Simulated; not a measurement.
# Ga2N6, a composed functional: a self-consistent calculation at fixed positions

Program: an electronic-structure code (development build), plane waves with its own PAW datasets. The cell is a known structure type with other elements put in, then strained and with its atoms displaced. It was generated, and needn't be a real material.

## Input

Lengths are in Å, energies in eV and positions fractional. Keys for the starting density, mixing and convergence are left out.

```yaml
crystal:
  lattice:
    - [4.894974, -0.01105, -0.026934]
    - [-2.457057, 4.23838, 0.010225]
    - [-2.473946, 1.413243, 4.228608]
  atoms:
    - { symbol: Ga, position: [0.001185, 0.999918, 0.000978] }
    - { symbol: Ga, position: [0.496173, 0.492713, 0.495533] }
    - { symbol: "N", position: [0.134238, 0.63669, 0.244657] }
    - { symbol: "N", position: [0.353914, 0.239977, 0.247046] }
    - { symbol: "N", position: [0.7466, 0.850391, 0.252065] }
    - { symbol: "N", position: [0.845732, 0.344836, 0.747664] }
    - { symbol: "N", position: [0.639905, 0.749798, 0.751184] }
    - { symbol: "N", position: [0.248645, 0.141635, 0.742022] }
kpoints:
  mp_grid: { grid: [5, 5, 4], shift: [0.0, 0.0, 0.0] }
magnetization:
  spin_polarized: false
scf:
  occupations: { method: gaussian, width: 0.2781 }
  lower_state_search: "off"
hamiltonian:
  pseudopotentials: { kind: paw }
  xc: { exchange: { rpw86: 0.24, b88: 0.76 }, correlation: vwn5 }
basis:
  ecutwfc: 420
```

## Result

- Free energy: -9995.0457 eV per cell, -1249.3807 eV per atom (its zero depends on the PAW datasets)
- Energy extrapolated to zero smearing: -9994.8860 eV per cell
- Valence electrons: 56
- k-points at the start of the run: 51
- Spin: not polarised

Electrons near each atom are the smooth valence density's integral over a sphere (radii in Å: Ga 1.40, N 1.02). The spheres may overlap, only waves up to 11 Å⁻¹ are summed, and the values aren't ionic charges.

| Atom | Electrons |
|---|---|
| Ga 1 | 14.46 |
| Ga 2 | 14.40 |
| N 3 | 4.61 |
| N 4 | 4.66 |
| N 5 | 4.61 |
| N 6 | 4.65 |
| N 7 | 4.58 |
| N 8 | 4.61 |

Long-wave Fourier components of the smooth valence density, as its integral over the cell times exp(-iG·r), in electrons:

| h k l | d, Å | Re | Im |
|---|---|---|---|
| 0 0 1 | 4.216 | -0.07 | -0.37 |
| 1 -1 -1 | 4.036 | 0.16 | 0.56 |
| 0 1 0 | 4.016 | 0.27 | -0.63 |
| 1 0 0 | 3.998 | -0.10 | -0.12 |
| 1 0 -1 | 3.532 | 23.7 | 0.27 |
| 0 1 1 | 3.515 | 23.5 | 1.11 |
| 1 -1 0 | 3.511 | 23.5 | -0.47 |
| 1 -1 -2 | 2.547 | 13.7 | -0.54 |
| 0 1 -1 | 2.535 | 13.1 | 0.18 |
| 1 0 1 | 2.520 | 13.2 | 0.03 |
| 1 -2 -1 | 2.450 | 9.01 | -0.31 |
| 2 -1 -1 | 2.447 | 8.70 | -0.42 |
| 1 1 0 | 2.440 | 8.81 | 0.27 |
| 1 0 -2 | 2.181 | 0.53 | 0.26 |

This state isn't known to be the ground state.
